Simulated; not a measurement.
# O4Ba2Sn, a composed functional: a self-consistent calculation at fixed positions

Program: an electronic-structure code (development build), plane waves with its own PAW datasets. The cell is a crystal's, with a point defect. It was generated, and needn't be a real material.

## Input

Lengths are in Å, energies in eV and positions fractional. Keys for the starting density, mixing and convergence are left out.

```yaml
crystal:
  lattice:
    - [0.001395, 4.211077, -0.008966]
    - [4.211613, 0.001395, -0.002513]
    - [2.110542, 2.120641, -6.780896]
  atoms:
    - { symbol: O, position: [0.913213, 0.977051, 0.011363] }
    - { symbol: Ba, position: [0.380418, 0.352305, 0.295533] }
    - { symbol: Ba, position: [0.644132, 0.612618, 0.702372] }
    - { symbol: O, position: [0.981515, 0.483321, 0.011326] }
    - { symbol: Sn, position: [0.476371, 0.004268, 0.014757] }
    - { symbol: O, position: [0.226836, 0.19984, 0.633475] }
    - { symbol: O, position: [0.80215, 0.82957, 0.273971] }
kpoints:
  mp_grid: { grid: [5, 5, 3], shift: [0.0, 0.0, 0.5] }
magnetization:
  spin_polarized: false
scf:
  occupations: { method: methfessel_paxton, width: 0.2105 }
  lower_state_search: "off"
hamiltonian:
  pseudopotentials: { kind: paw }
  xc: { exchange: { b88: 0.16, rpw86: 0.84 }, correlation: pbe }
basis:
  ecutwfc: 420
```

## Result

- Free energy: -20352.3380 eV per cell, -2907.4769 eV per atom (its zero depends on the PAW datasets)
- Energy extrapolated to zero smearing: -20352.3328 eV per cell
- Valence electrons: 58
- k-points at the start of the run: 38
- Spin: not polarised

Electrons near each atom are the smooth valence density's integral over a sphere (radii in Å: O 0.95, Ba 1.40, Sn 1.40). The spheres may overlap, only waves up to 11 Å⁻¹ are summed, and the values aren't ionic charges.

| Atom | Electrons |
|---|---|
| O 1 | 5.60 |
| Ba 2 | 7.60 |
| Ba 3 | 7.42 |
| O 4 | 5.43 |
| Sn 5 | 12.78 |
| O 6 | 5.55 |
| O 7 | 5.49 |

Long-wave Fourier components of the smooth valence density, as the integral over the cell of the density times exp(-iG·r), in electrons:

| h k l | d, Å | Re | Im |
|---|---|---|---|
| 0 0 1 | 6.775 | 14.4 | -3.34 |
| 1 0 1 | 4.026 | 2.36 | 4.05 |
| 0 1 1 | 4.023 | 11.2 | -0.12 |
| 0 1 0 | 4.021 | 6.71 | -1.46 |
| 1 0 0 | 4.016 | -5.07 | 1.80 |
| 0 0 2 | 3.388 | 5.95 | -6.43 |
| 1 0 2 | 3.087 | -0.11 | -2.37 |
| 0 1 2 | 3.082 | 7.10 | -4.77 |
| 0 1 -1 | 3.079 | 6.04 | 4.69 |
| 1 0 -1 | 3.074 | -1.86 | 4.10 |
| 1 1 1 | 2.979 | 5.59 | 2.64 |
| 1 -1 0 | 2.977 | 7.13 | -1.08 |
| 1 1 2 | 2.731 | -10.7 | 2.33 |
| 1 -1 1 | 2.728 | -11.5 | 0.61 |

This state isn't known to be the ground state.
